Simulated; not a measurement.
# Ag4P2, r2SCAN with spin-orbit coupling: a self-consistent calculation at fixed positions

Program: an electronic-structure code (development build), plane waves with its own PAW datasets. The cell is a known structure type with other elements put in, then strained and with its atoms displaced. It was generated, and needn't be a real material.

## Input

Lengths are in Å, energies in eV and positions fractional. Keys for the starting density, mixing and convergence are left out.

```yaml
crystal:
  lattice:
    - [4.214601, 0.035782, 0.079638]
    - [0.035477, 4.040845, 0.055458]
    - [0.122416, 0.085981, 6.348929]
  atoms:
    - { symbol: Ag, position: [0.223818, 0.736886, 0.102664] }
    - { symbol: Ag, position: [0.701461, 0.341371, 0.868373] }
    - { symbol: Ag, position: [0.233836, 0.253328, 0.452154] }
    - { symbol: Ag, position: [0.715834, 0.783637, 0.514588] }
    - { symbol: P, position: [0.223731, 0.240945, 0.877152] }
    - { symbol: P, position: [0.73168, 0.699278, 0.131178] }
kpoints:
  mp_grid: { grid: [4, 5, 3], shift: [0.5, 0.0, 0.5] }
magnetization:
  noncollinear: true
  spin_orbit: true
scf:
  occupations: { method: fermi_dirac }
hamiltonian:
  pseudopotentials: { kind: paw_fr }
  xc: r2scan
basis:
  ecutwfc: 500
```

## Result

- Free energy: -31897.3772 eV per cell, -5316.2295 eV per atom (its zero depends on the PAW datasets)
- Energy extrapolated to zero smearing: -31897.3431 eV per cell
- Valence electrons: 86
- k-points at the start of the run: 30
- Spin: spinor wavefunctions, with every site's spin moment under 0.01 μB

Electrons near each atom are the smooth valence density's integral over a sphere (radii in Å: Ag 1.40, P 1.39). The spheres may overlap, only waves up to 11 Å⁻¹ are summed, and the values aren't ionic charges.

| Atom | Electrons |
|---|---|
| Ag 1 | 18.78 |
| Ag 2 | 18.78 |
| Ag 3 | 17.96 |
| Ag 4 | 18.03 |
| P 5 | 5.23 |
| P 6 | 5.40 |

Long-wave Fourier components of the smooth valence density, as its integral over the cell times exp(-iG·r), in electrons:

| h k l | d, Å | Re | Im |
|---|---|---|---|
| 0 0 1 | 6.344 | -2.66 | -1.37 |
| 1 0 0 | 4.212 | -3.63 | -0.73 |
| 0 1 0 | 4.039 | -7.21 | 1.84 |
| 1 0 1 | 3.572 | -19.4 | -7.08 |
| 0 1 1 | 3.449 | 5.74 | -1.14 |
| 1 0 -1 | 3.449 | 20.5 | 2.29 |
| 0 1 -1 | 3.367 | -23.1 | 6.52 |
| 0 0 2 | 3.172 | 26.2 | 5.50 |
| 1 1 0 | 2.940 | -4.04 | -2.41 |
| 1 -1 0 | 2.892 | 6.61 | -4.05 |
| 1 1 1 | 2.715 | 41.1 | 4.35 |
| 1 -1 1 | 2.638 | -27.7 | -13.7 |
| 1 -1 -1 | 2.624 | -38.7 | -11.8 |
| 1 1 -1 | 2.622 | 33.1 | -3.17 |

This state isn't known to be the ground state.
